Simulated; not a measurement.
# S6P2Ag2, a composed functional: a self-consistent calculation at fixed positions

Program: an electronic-structure code (development build), plane waves with its own PAW datasets. The cell matches entry 2105351 of the Crystallography Open Database, at 0.999 times its volume per atom.

## Input

Lengths are in Å, energies in eV and positions fractional. Keys for the starting density, mixing and convergence are left out.

```yaml
crystal:
  lattice:
    - [5.603725, 3.498204, 0.0]
    - [5.603725, -3.498204, 0.0]
    - [1.569413, -3.498204, -5.385744]
  atoms:
    - { symbol: S, position: [0.1818, 0.1349, 0.0469] }
    - { symbol: S, position: [0.8182, 0.8651, 0.9531] }
    - { symbol: P, position: [0.3455, 0.937, 0.4085] }
    - { symbol: P, position: [0.6545, 0.063, 0.5915] }
    - { symbol: S, position: [0.279, 0.221, 0.5] }
    - { symbol: S, position: [0.721, 0.779, 0.5] }
    - { symbol: S, position: [0.2905, 0.6485, 0.642] }
    - { symbol: S, position: [0.7095, 0.3515, 0.358] }
    - { symbol: Ag, position: [0.2715, 0.7285, 0.0] }
    - { symbol: Ag, position: [0.7285, 0.2715, 0.0] }
kpoints:
  mp_grid: { grid: [2, 2, 2], shift: [0, 0, 0] }
magnetization:
  spin_polarized: false
scf:
  occupations: { method: fermi_dirac, width: 0.0485 }
hamiltonian:
  pseudopotentials: { kind: paw }
  xc:
    exchange: pbe
    correlation: pbe
    exx: [{ coeff: 0.246, omega: 0.416 }, { coeff: 0.061 }]
basis:
  ecutwfc: 420
```

## Result

The hybrid ran on the mesh above. Its free energy and density were then corrected to a 3×4×4 mesh, by adding the change that a PBE run showed between the two meshes.

- Free energy: -22116.7801 eV per cell, -2211.6780 eV per atom (its zero depends on the PAW datasets)
- Valence electrons: 84
- k-points at the start of the run: 6
- Spin: not polarised

Electrons near each atom are the smooth valence density's integral over a sphere (radii in Å: S 1.32, P 1.39, Ag 1.40). The spheres may overlap, only waves up to 11 Å⁻¹ are summed, and the values aren't ionic charges.

| Atom | Electrons |
|---|---|
| S 1 | 5.50 |
| S 2 | 5.50 |
| P 3 | 5.58 |
| P 4 | 5.58 |
| S 5 | 5.50 |
| S 6 | 5.50 |
| S 7 | 5.48 |
| S 8 | 5.48 |
| Ag 9 | 17.96 |
| Ag 10 | 17.96 |

Long-wave Fourier components of the smooth valence density, as the integral over the cell of the density times exp(-iG·r), in electrons:

| h k l | d, Å | Re | Im |
|---|---|---|---|
| 0 1 1 | 5.517 | -8.62 | 0.00 |
| 1 0 0 | 5.517 | -8.62 | 0.00 |
| 0 0 1 | 5.386 | 21.2 | 0.00 |
| 1 1 0 | 5.380 | 27.3 | 0.00 |
| 0 1 0 | 4.850 | 3.80 | 0.00 |
| 1 0 -1 | 4.850 | 3.80 | 0.00 |
| 1 1 1 | 4.485 | 24.5 | 0.00 |
| 1 -1 -1 | 3.498 | -15.6 | 0.00 |
| 1 1 -1 | 3.365 | 33.4 | 0.00 |
| 0 1 2 | 3.294 | 3.75 | 0.00 |
| 1 0 1 | 3.294 | 3.75 | 0.00 |
| 1 2 1 | 3.292 | -10.5 | 0.00 |
| 2 1 0 | 3.292 | -10.5 | 0.00 |
| 1 -1 0 | 2.934 | -20.5 | 0.00 |

This state isn't known to be the ground state.
